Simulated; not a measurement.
# Ti2As2Te2Cd2O2, r2SCAN: a self-consistent calculation at fixed positions

Program: an electronic-structure code (development build), plane waves with its own PAW datasets. The cell is a stack of two films. It was generated, and needn't be a real material.

## Input

Lengths are in Å, energies in eV and positions fractional. Keys for the starting density, mixing and convergence are left out.

```yaml
crystal:
  lattice:
    - [3.558846, -0.148045, 9.9e-05]
    - [0.213564, -4.91793, -0.048539]
    - [0.000297, 0.101169, 10.282517]
  atoms:
    - { symbol: Ti, position: [0.335244, 0.241152, 0.075452], spin: 1.0 }
    - { symbol: Ti, position: [0.318017, 0.23021, 0.382955], spin: 1.0 }
    - { symbol: As, position: [0.811931, 0.492191, 0.215247] }
    - { symbol: As, position: [0.858163, 0.979837, 0.203545] }
    - { symbol: Te, position: [0.303002, 0.735472, 0.497291] }
    - { symbol: Te, position: [0.816648, 0.239158, 0.624309] }
    - { symbol: Cd, position: [0.321952, 0.634353, 0.772258] }
    - { symbol: Cd, position: [0.777116, 0.181304, 0.914646] }
    - { symbol: O, position: [0.247004, 0.155718, 0.76549] }
    - { symbol: O, position: [0.718769, 0.618645, 0.931324] }
kpoints:
  mp_grid: { grid: [5, 4, 2], shift: [0.5, 0.5, 0.5] }
magnetization:
  spin_polarized: true
scf:
  occupations: { method: fermi_dirac }
  lower_state_search: "off"
hamiltonian:
  pseudopotentials: { kind: paw }
  xc: r2scan
basis:
  ecutwfc: 500
```

## Result

- Free energy: -46397.3639 eV per cell, -4639.7364 eV per atom (its zero depends on the PAW datasets)
- Valence electrons: 138
- Spin: collinear
- Total spin moment of the cell: about 0.3 μB

Electrons near each atom are the smooth valence density's integral over a sphere (radii in Å: Ti 1.40, As 1.40, Te 1.40, Cd 1.40, O 0.95). The spheres may overlap, only waves up to 11 Å⁻¹ are summed, and the values aren't ionic charges. The spin moments are the program's own, from other spheres that don't overlap.

| Atom | Electrons | Spin moment, μB |
|---|---|---|
| Ti 1 | 11.15 | 0.19 |
| Ti 2 | 10.77 | 0.00 |
| As 3 | 14.31 | -0.01 |
| As 4 | 14.32 | -0.01 |
| Te 5 | 14.20 | 0.01 |
| Te 6 | 14.15 | 0.00 |
| Cd 7 | 18.72 | 0.00 |
| Cd 8 | 19.10 | 0.01 |
| O 9 | 5.65 | 0.00 |
| O 10 | 5.55 | 0.03 |

Long-wave Fourier components of the smooth valence density, as its integral over the cell times exp(-iG·r), in electrons:

| h k l | d, Å | Re | Im |
|---|---|---|---|
| 0 0 1 | 10.281 | 8.14 | 6.79 |
| 0 0 2 | 5.141 | -12.5 | 1.71 |
| 0 1 0 | 4.904 | -3.82 | -21.7 |
| 0 1 -1 | 4.461 | 4.66 | -6.78 |
| 0 1 1 | 4.393 | -0.38 | -18.9 |
| 0 1 -2 | 3.584 | 9.91 | -5.63 |
| 1 0 0 | 3.549 | -0.38 | 5.42 |
| 0 1 2 | 3.514 | 5.62 | -7.57 |
| 0 0 3 | 3.427 | -18.8 | 9.52 |
| 1 0 1 | 3.356 | 13.9 | 12.5 |
| 1 0 -1 | 3.353 | -8.93 | 30.1 |
| 1 1 0 | 2.999 | 26.4 | -0.18 |
| 1 0 2 | 2.922 | -0.19 | -11.5 |
| 1 0 -2 | 2.919 | -15.5 | 6.50 |

This state isn't known to be the ground state.
